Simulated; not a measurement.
# Sr3Sb4Li3, PBEsol: a self-consistent calculation at fixed positions

Program: an electronic-structure code (development build), plane waves with its own PAW datasets. The cell is a crystal's, with a point defect. It was generated, and needn't be a real material.

## Input

Lengths are in Å, energies in eV and positions fractional. Keys for the starting density, mixing and convergence are left out.

```yaml
crystal:
  lattice:
    - [-0.076082, 4.72512, 0.102439]
    - [-0.052461, 0.157436, 7.261428]
    - [7.726934, 2.160364, -3.634893]
  atoms:
    - { symbol: Sr, position: [0.541784, 0.017749, 0.00951] }
    - { symbol: Sb, position: [0.001563, 0.295823, 0.015456] }
    - { symbol: Sb, position: [0.018998, 0.679451, 0.994616] }
    - { symbol: Sb, position: [0.258912, 0.211387, 0.421521] }
    - { symbol: Sb, position: [0.733456, 0.785764, 0.550103] }
    - { symbol: Sr, position: [0.35763, 0.626787, 0.250574] }
    - { symbol: Sr, position: [0.624788, 0.355992, 0.723763] }
    - { symbol: Li, position: [0.812706, 0.377853, 0.369058] }
    - { symbol: Li, position: [0.822304, 0.970896, 0.347456] }
    - { symbol: Li, position: [0.181697, 0.642538, 0.626805] }
kpoints:
  mp_grid: { grid: [4, 3, 3], shift: [0.5, 0.0, 0.0] }
magnetization:
  spin_polarized: false
scf:
  occupations: { method: gaussian, width: 0.1622 }
  lower_state_search: "off"
hamiltonian:
  pseudopotentials: { kind: paw }
  xc: pbesol
basis:
  ecutwfc: 420
```

## Result

- Free energy: -36725.6456 eV per cell, -3672.5646 eV per atom (its zero depends on the PAW datasets)
- Energy extrapolated to zero smearing: -36725.6244 eV per cell
- Valence electrons: 99
- k-points at the start of the run: 18
- Spin: not polarised

Electrons near each atom are the smooth valence density's integral over a sphere (radii in Å: Sr 1.40, Sb 1.40, Li 1.40). The spheres may overlap, only waves up to 11 Å⁻¹ are summed, and the values aren't ionic charges.

| Atom | Electrons |
|---|---|
| Sr 1 | 8.10 |
| Sb 2 | 13.22 |
| Sb 3 | 13.21 |
| Sb 4 | 13.21 |
| Sb 5 | 13.20 |
| Sr 6 | 8.09 |
| Sr 7 | 8.03 |
| Li 8 | 2.88 |
| Li 9 | 2.83 |
| Li 10 | 2.72 |

Long-wave Fourier components of the smooth valence density, as its integral over the cell times exp(-iG·r), in electrons:

| h k l | d, Å | Re | Im |
|---|---|---|---|
| 0 0 1 | 7.735 | 3.96 | -6.02 |
| 0 1 -1 | 6.603 | -3.14 | -0.02 |
| 0 1 0 | 6.536 | -6.83 | -1.43 |
| 1 0 0 | 4.555 | 8.70 | 1.76 |
| 1 0 1 | 4.475 | 3.12 | -4.07 |
| 0 1 -2 | 4.230 | -4.53 | -1.53 |
| 0 1 1 | 4.177 | -7.57 | -3.37 |
| 1 1 0 | 4.037 | -19.7 | 4.77 |
| 1 -1 1 | 3.881 | -20.2 | -0.49 |
| 0 0 2 | 3.868 | 29.1 | 0.65 |
| 1 1 -1 | 3.630 | 8.35 | -0.37 |
| 0 2 -1 | 3.628 | 16.9 | -3.65 |
| 1 0 -1 | 3.538 | 26.8 | -0.73 |
| 1 1 1 | 3.529 | 1.12 | 2.95 |

This state isn't known to be the ground state.
